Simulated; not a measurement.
# Ti2As2Te2, PBE: a self-consistent calculation at fixed positions

Program: an electronic-structure code (development build), plane waves with its own PAW datasets. The cell is strained, with displaced atoms. It was generated, and needn't be a real material.

## Input

Lengths are in Å, energies in eV and positions fractional. Keys for the starting density, mixing and convergence are left out.

```yaml
crystal:
  lattice:
    - [-0.027298, 5.429263, 0.126758]
    - [3.642295, -0.018581, -0.068268]
    - [1.929724, 2.550863, -6.497726]
  atoms:
    - { symbol: Ti, position: [0.093792, 0.61026, 0.763082] }
    - { symbol: Ti, position: [0.898815, 0.410185, 0.234557] }
    - { symbol: As, position: [0.264523, 0.017944, 0.99971] }
    - { symbol: As, position: [0.74112, 0.022282, 0.997029] }
    - { symbol: Te, position: [0.299274, 0.282884, 0.417832] }
    - { symbol: Te, position: [0.717174, 0.72332, 0.578773] }
kpoints:
  mp_grid: { grid: [4, 5, 3], shift: [0.0, 0.5, 0.0] }
magnetization:
  spin_polarized: false
scf:
  occupations: { method: fermi_dirac, width: 0.1482 }
  lower_state_search: "off"
hamiltonian:
  pseudopotentials: { kind: paw }
  xc: pbe
basis:
  ecutwfc: 420
```

## Result

- Free energy: -28675.3047 eV per cell, -4779.2175 eV per atom (its zero depends on the PAW datasets)
- Energy extrapolated to zero smearing: -28675.2224 eV per cell
- Valence electrons: 86
- k-points at the start of the run: 31
- Spin: not polarised

Electrons near each atom are the smooth valence density's integral over a sphere (radii in Å: Ti 1.40, As 1.40, Te 1.40). The spheres may overlap, only waves up to 11 Å⁻¹ are summed, and the values aren't ionic charges.

| Atom | Electrons |
|---|---|
| Ti 1 | 10.80 |
| Ti 2 | 10.77 |
| As 3 | 14.04 |
| As 4 | 14.07 |
| Te 5 | 14.11 |
| Te 6 | 14.13 |

Long-wave Fourier components of the smooth valence density, as its integral over the cell times exp(-iG·r), in electrons:

| h k l | d, Å | Re | Im |
|---|---|---|---|
| 0 0 1 | 6.518 | 4.53 | 0.03 |
| 1 0 0 | 5.093 | 7.61 | 0.74 |
| 1 0 1 | 4.927 | 4.17 | 0.65 |
| 0 1 1 | 3.540 | 4.57 | -1.90 |
| 0 1 0 | 3.473 | 4.76 | -1.84 |
| 1 0 -1 | 3.471 | 5.11 | -1.00 |
| 1 0 2 | 3.317 | 1.04 | -0.84 |
| 0 0 2 | 3.259 | 16.6 | 0.43 |
| 1 -1 0 | 3.035 | 2.58 | -2.07 |
| 1 1 1 | 3.010 | 3.31 | -0.50 |
| 0 1 2 | 2.843 | 41.9 | -2.50 |
| 1 -1 -1 | 2.814 | -17.8 | 0.39 |
| 0 1 -1 | 2.741 | 36.4 | -3.38 |
| 1 1 2 | 2.738 | -13.9 | 0.84 |

This state isn't known to be the ground state.
